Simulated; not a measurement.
# K8P8In4Na4, r2SCAN: a self-consistent calculation at fixed positions

Program: an electronic-structure code (development build), plane waves with its own PAW datasets. The cell is a crystal's, with a point defect. It was generated, and needn't be a real material.

## Input

Lengths are in Å, energies in eV and positions fractional. Keys for the starting density, mixing and convergence are left out.

```yaml
crystal:
  lattice:
    - [-3.5438, -7.494682, 9.977349]
    - [6.585707, 0.077143, -0.110045]
    - [3.324425, 7.399396, 3.181028]
  atoms:
    - { symbol: K, position: [0.113954, 0.458379, 0.750786] }
    - { symbol: K, position: [0.567337, 0.389808, 0.226198] }
    - { symbol: K, position: [0.434187, 0.559128, 0.796379] }
    - { symbol: K, position: [0.932353, 0.517906, 0.289111] }
    - { symbol: K, position: [0.162324, 0.052094, 0.534939] }
    - { symbol: K, position: [0.621608, 0.019261, 0.992194] }
    - { symbol: K, position: [0.321105, 0.970276, 0.947577] }
    - { symbol: K, position: [0.819775, 0.913413, 0.504481] }
    - { symbol: P, position: [0.194611, 0.710177, 0.398275] }
    - { symbol: P, position: [0.707452, 0.535726, 0.931419] }
    - { symbol: P, position: [0.288298, 0.355239, 0.113589] }
    - { symbol: P, position: [0.795452, 0.382574, 0.615943] }
    - { symbol: P, position: [0.040223, 0.827965, 0.837791] }
    - { symbol: In, position: [0.554956, 0.793607, 0.368892] }
    - { symbol: P, position: [0.466671, 0.268717, 0.610822] }
    - { symbol: P, position: [0.934235, 0.141429, 0.165088] }
    - { symbol: Na, position: [0.141503, 0.011778, 0.148377] }
    - { symbol: Na, position: [0.603406, 0.947151, 0.645259] }
    - { symbol: Na, position: [0.373818, 0.971556, 0.37344] }
    - { symbol: Na, position: [0.894963, 0.04405, 0.885805] }
    - { symbol: P, position: [0.352658, 0.497408, 0.359041] }
    - { symbol: In, position: [0.872364, 0.558315, 0.86698] }
    - { symbol: In, position: [0.162915, 0.52509, 0.089739] }
    - { symbol: In, position: [0.639074, 0.554841, 0.632795] }
kpoints:
  mp_grid: { grid: [2, 3, 3], shift: [0.0, 0.5, 0.5] }
magnetization:
  spin_polarized: false
scf:
  occupations: { method: fermi_dirac, width: 0.1033 }
  lower_state_search: "off"
hamiltonian:
  pseudopotentials: { kind: paw }
  xc: r2scan
total_charge: 1
basis:
  ecutwfc: 500
```

## Result

- Free energy: -46822.4643 eV per cell, -1950.9360 eV per atom (its zero depends on the PAW datasets)
- Energy extrapolated to zero smearing: -46822.2897 eV per cell
- Valence electrons: 199
- k-points at the start of the run: 10
- Spin: not polarised

Electrons near each atom are the smooth valence density's integral over a sphere (radii in Å: K 1.40, P 1.39, In 1.40, Na 1.40). The spheres may overlap, only waves up to 11 Å⁻¹ are summed, and the values aren't ionic charges.

| Atom | Electrons |
|---|---|
| K 1 | 7.87 |
| K 2 | 7.84 |
| K 3 | 7.85 |
| K 4 | 7.85 |
| K 5 | 7.85 |
| K 6 | 7.85 |
| K 7 | 7.84 |
| K 8 | 7.90 |
| P 9 | 4.30 |
| P 10 | 4.61 |
| P 11 | 4.78 |
| P 12 | 4.34 |
| P 13 | 4.48 |
| In 14 | 11.72 |
| P 15 | 4.43 |
| P 16 | 4.18 |
| Na 17 | 8.58 |
| Na 18 | 8.38 |
| Na 19 | 8.46 |
| Na 20 | 8.37 |
| P 21 | 4.28 |
| In 22 | 11.68 |
| In 23 | 11.65 |
| In 24 | 11.92 |

Long-wave Fourier components of the smooth valence density, as its integral over the cell times exp(-iG·r), in electrons:

| h k l | d, Å | Re | Im |
|---|---|---|---|
| 1 0 0 | 12.077 | -6.17 | 2.56 |
| 0 0 1 | 7.829 | 2.33 | 5.31 |
| 1 0 -1 | 7.383 | 47.1 | -12.0 |
| 1 -1 -1 | 6.064 | -14.2 | -9.24 |
| 2 0 0 | 6.038 | 2.41 | -15.3 |
| 1 0 1 | 5.976 | 0.01 | -6.58 |
| 0 1 0 | 5.961 | -6.47 | 15.5 |
| 1 -1 0 | 5.817 | 1.29 | 0.04 |
| 0 1 1 | 5.715 | -10.8 | -19.5 |
| 2 0 -1 | 5.416 | -1.22 | 9.11 |
| 2 -1 -1 | 5.164 | 11.6 | -3.75 |
| 1 1 0 | 4.972 | -10.5 | -13.3 |
| 2 -1 0 | 4.731 | -7.81 | 0.35 |
| 1 1 1 | 4.577 | 0.56 | 12.8 |

This state isn't known to be the ground state.
